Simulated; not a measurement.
# Ti3Au, PBE0: a self-consistent calculation at fixed positions

Program: an electronic-structure code (development build), plane waves with its own PAW datasets. The cell is strained, with displaced atoms. It was generated, and needn't be a real material.

## Input

Lengths are in Å, energies in eV and positions fractional. Keys for the starting density, mixing and convergence are left out.

```yaml
crystal:
  lattice:
    - [4.075635, -0.014687, -0.018876]
    - [-0.014687, 4.024028, 0.038366]
    - [-0.018876, 0.038366, 4.153634]
  atoms:
    - { symbol: Ti, position: [0.01861, 0.495274, 0.457542] }
    - { symbol: Ti, position: [0.477907, 0.020139, 0.525076] }
    - { symbol: Ti, position: [0.482978, 0.541846, 0.002214] }
    - { symbol: Au, position: [0.987851, 0.006487, 0.019089] }
kpoints:
  mp_grid: { grid: [3, 3, 3], shift: [0, 0, 0] }
magnetization:
  spin_polarized: false
scf:
  occupations: { method: fermi_dirac }
hamiltonian:
  pseudopotentials: { kind: paw }
  xc: pbe0
basis:
  ecutwfc: 420
```

## Result

The hybrid ran on the mesh above. Its free energy and density were then corrected to a 5×5×4 mesh, by adding the change that a PBE run showed between the two meshes.

- Free energy: -20647.5067 eV per cell, -5161.8767 eV per atom (its zero depends on the PAW datasets)
- Valence electrons: 55
- k-points at the start of the run: 14
- Spin: not polarised

Electrons near each atom are the smooth valence density's integral over a sphere (radii in Å: Ti 1.40, Au 1.40). The spheres may overlap, only waves up to 11 Å⁻¹ are summed, and the values aren't ionic charges.

| Atom | Electrons |
|---|---|
| Ti 1 | 10.90 |
| Ti 2 | 10.87 |
| Ti 3 | 10.87 |
| Au 4 | 18.11 |

Long-wave Fourier components of the smooth valence density, as its integral over the cell times exp(-iG·r), in electrons:

| h k l | d, Å | Re | Im |
|---|---|---|---|
| 0 0 1 | 4.153 | 5.91 | -2.85 |
| 1 0 0 | 4.075 | 5.56 | -2.18 |
| 0 1 0 | 4.023 | 5.71 | 0.33 |
| 1 0 -1 | 2.922 | 4.52 | 6.12 |
| 0 1 1 | 2.917 | 4.49 | 4.13 |
| 1 0 1 | 2.896 | 4.53 | -2.25 |
| 1 -1 0 | 2.873 | 4.11 | 3.05 |
| 0 1 -1 | 2.863 | 4.33 | 0.76 |
| 1 1 0 | 2.853 | 4.27 | -0.11 |
| 1 -1 -1 | 2.385 | 24.8 | 4.35 |
| 1 1 1 | 2.359 | 25.9 | -1.55 |
| 1 1 -1 | 2.344 | 25.4 | -0.47 |
| 1 -1 1 | 2.341 | 25.5 | 3.24 |
| 0 0 2 | 2.076 | 21.1 | -0.89 |

This state isn't known to be the ground state.
